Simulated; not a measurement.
# BeF3, PBE: a self-consistent calculation at fixed positions

Program: an electronic-structure code (development build), plane waves with its own PAW datasets. The system is an isolated atom, molecule or cluster in a periodic box.

## Input

Lengths are in Å, energies in eV and positions fractional. Keys for the starting density, mixing and convergence are left out.

```yaml
crystal:
  lattice:
    - [14.946001, 0.0, 0.0]
    - [0.0, 14.946001, 0.0]
    - [0.0, 0.0, 14.946001]
  atoms:
    - { symbol: Be, position: [0.5, 0.5, 0.5] }
    - { symbol: F, position: [0.599378425, 0.5, 0.5] }
    - { symbol: F, position: [0.450310787, 0.586064241, 0.5] }
    - { symbol: F, position: [0.450310787, 0.413935759, 0.5] }
kpoints:
  mp_grid: { grid: [1, 1, 1], shift: [0.0, 0.0, 0.0] }
magnetization:
  spin_polarized: true
scf:
  occupations: { method: fermi_dirac }
hamiltonian:
  pseudopotentials: { kind: paw }
  xc: pbe
basis:
  ecutwfc: 420
```

## Result

- Free energy: -2517.5399 eV per cell, -629.3850 eV per atom (its zero depends on the PAW datasets)
- Energy extrapolated to zero smearing: -2517.5047 eV per cell
- Valence electrons: 23
- k-points at the start of the run: 1
- Spin: collinear
- Total spin moment of the cell: about -1.0 μB

Electrons near each atom are the smooth valence density's integral over a sphere (radii in Å: Be 1.31, F 0.96). The spheres may overlap, only waves up to 11 Å⁻¹ are summed, and the values aren't ionic charges. The spin moments are the program's own, from other spheres that don't overlap.

| Atom | Electrons | Spin moment, μB |
|---|---|---|
| Be 1 | 5.65 | 0.01 |
| F 2 | 6.60 | -0.26 |
| F 3 | 6.60 | -0.26 |
| F 4 | 6.60 | -0.26 |

Long-wave Fourier components of the smooth valence density, as its integral over the cell times exp(-iG·r), in electrons:

| h k l | d, Å | Re | Im |
|---|---|---|---|
| 0 0 1 | 14.946 | -22.7 | 0.00 |
| 0 1 0 | 14.946 | -20.6 | 0.00 |
| 1 0 0 | 14.946 | -20.6 | -0.21 |
| 0 1 1 | 10.568 | 20.3 | 0.00 |
| 0 1 -1 | 10.568 | 20.3 | 0.00 |
| 1 0 1 | 10.568 | 20.3 | 0.21 |
| 1 0 -1 | 10.568 | 20.3 | 0.21 |
| 1 1 0 | 10.568 | 18.4 | -0.41 |
| 1 -1 0 | 10.568 | 18.4 | -0.41 |
| 1 1 1 | 8.629 | -18.2 | 0.41 |
| 1 1 -1 | 8.629 | -18.2 | 0.41 |
| 1 -1 1 | 8.629 | -18.2 | 0.41 |
| 1 -1 -1 | 8.629 | -18.2 | 0.41 |
| 0 0 2 | 7.473 | 21.8 | 0.00 |

This state isn't known to be the ground state.
